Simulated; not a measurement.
# Fe2Cl2O2, r2SCAN +U: a self-consistent calculation at fixed positions

Program: an electronic-structure code (development build), plane waves with its own PAW datasets. The cell is a slab in vacuum. It was generated, and needn't be a real material.

## Input

Lengths are in Å, energies in eV and positions fractional. Keys for the starting density, mixing and convergence are left out.

```yaml
crystal:
  lattice:
    - [3.270675, 0.0, 0.0]
    - [0.182912, -7.182641, 0.0]
    - [0.0, 0.0, 12.636785]
  atoms:
    - { symbol: Fe, position: [0.530092, 0.111216, 0.224515], spin: 4.0 }
    - { symbol: Fe, position: [0.013441, 0.91052, 0.074258], spin: -4.0 }
    - { symbol: Cl, position: [0.027412, 0.317903, 0.224368] }
    - { symbol: Cl, position: [0.508321, 0.701828, 0.079737] }
    - { symbol: O, position: [0.040303, 0.936801, 0.224122] }
    - { symbol: O, position: [0.500219, 0.087246, 0.07497] }
kpoints:
  mp_grid: { grid: [6, 3, 1], shift: [0.0, 0.0, 0.0] }
magnetization:
  spin_polarized: true
scf:
  occupations: { method: gaussian, width: 0.0209 }
hamiltonian:
  pseudopotentials: { kind: paw }
  xc: r2scan
  hubbard:
    projectors: all-electron-ortho-atomic
    sites: [{ species: Fe, l: d, u_eff: 1.12 }]
basis:
  ecutwfc: 500
```

## Result

- Free energy: -12275.4845 eV per cell, -2045.9141 eV per atom (its zero depends on the PAW datasets)
- Energy extrapolated to zero smearing: -12275.4845 eV per cell
- Valence electrons: 58
- k-points at the start of the run: 10
- Spin: collinear
- Total spin moment of the cell: about 0.0 μB

Electrons near each atom are the smooth valence density's integral over a sphere (radii in Å: Fe 1.40, Cl 1.28, O 0.95). The spheres may overlap, only waves up to 11 Å⁻¹ are summed, and the values aren't ionic charges. The spin moments are the program's own, from other spheres that don't overlap.

| Atom | Electrons | Spin moment, μB |
|---|---|---|
| Fe 1 | 15.76 | 3.66 |
| Fe 2 | 15.71 | -3.66 |
| Cl 3 | 6.38 | 0.15 |
| Cl 4 | 6.37 | -0.15 |
| O 5 | 5.66 | -0.01 |
| O 6 | 5.66 | 0.01 |

Long-wave Fourier components of the smooth valence density, as the integral over the cell of the density times exp(-iG·r), in electrons:

| h k l | d, Å | Re | Im |
|---|---|---|---|
| 0 0 1 | 12.637 | 29.6 | -40.8 |
| 0 1 0 | 7.183 | 29.4 | -2.12 |
| 0 0 2 | 6.318 | -9.62 | -29.5 |
| 0 1 1 | 6.244 | 8.41 | -13.3 |
| 0 1 -1 | 6.244 | 23.2 | 27.5 |
| 0 1 2 | 4.744 | 0.29 | 0.22 |
| 0 1 -2 | 4.744 | -7.96 | 31.9 |
| 0 0 3 | 4.212 | -7.36 | -2.38 |
| 0 1 3 | 3.634 | 13.4 | 3.20 |
| 0 1 -3 | 3.634 | -20.3 | 7.97 |
| 0 2 0 | 3.591 | 6.49 | -1.06 |
| 0 2 1 | 3.454 | 0.65 | -1.46 |
| 0 2 -1 | 3.454 | 7.25 | 7.12 |
| 1 0 0 | 3.270 | -0.04 | -0.47 |

This state isn't known to be the ground state.
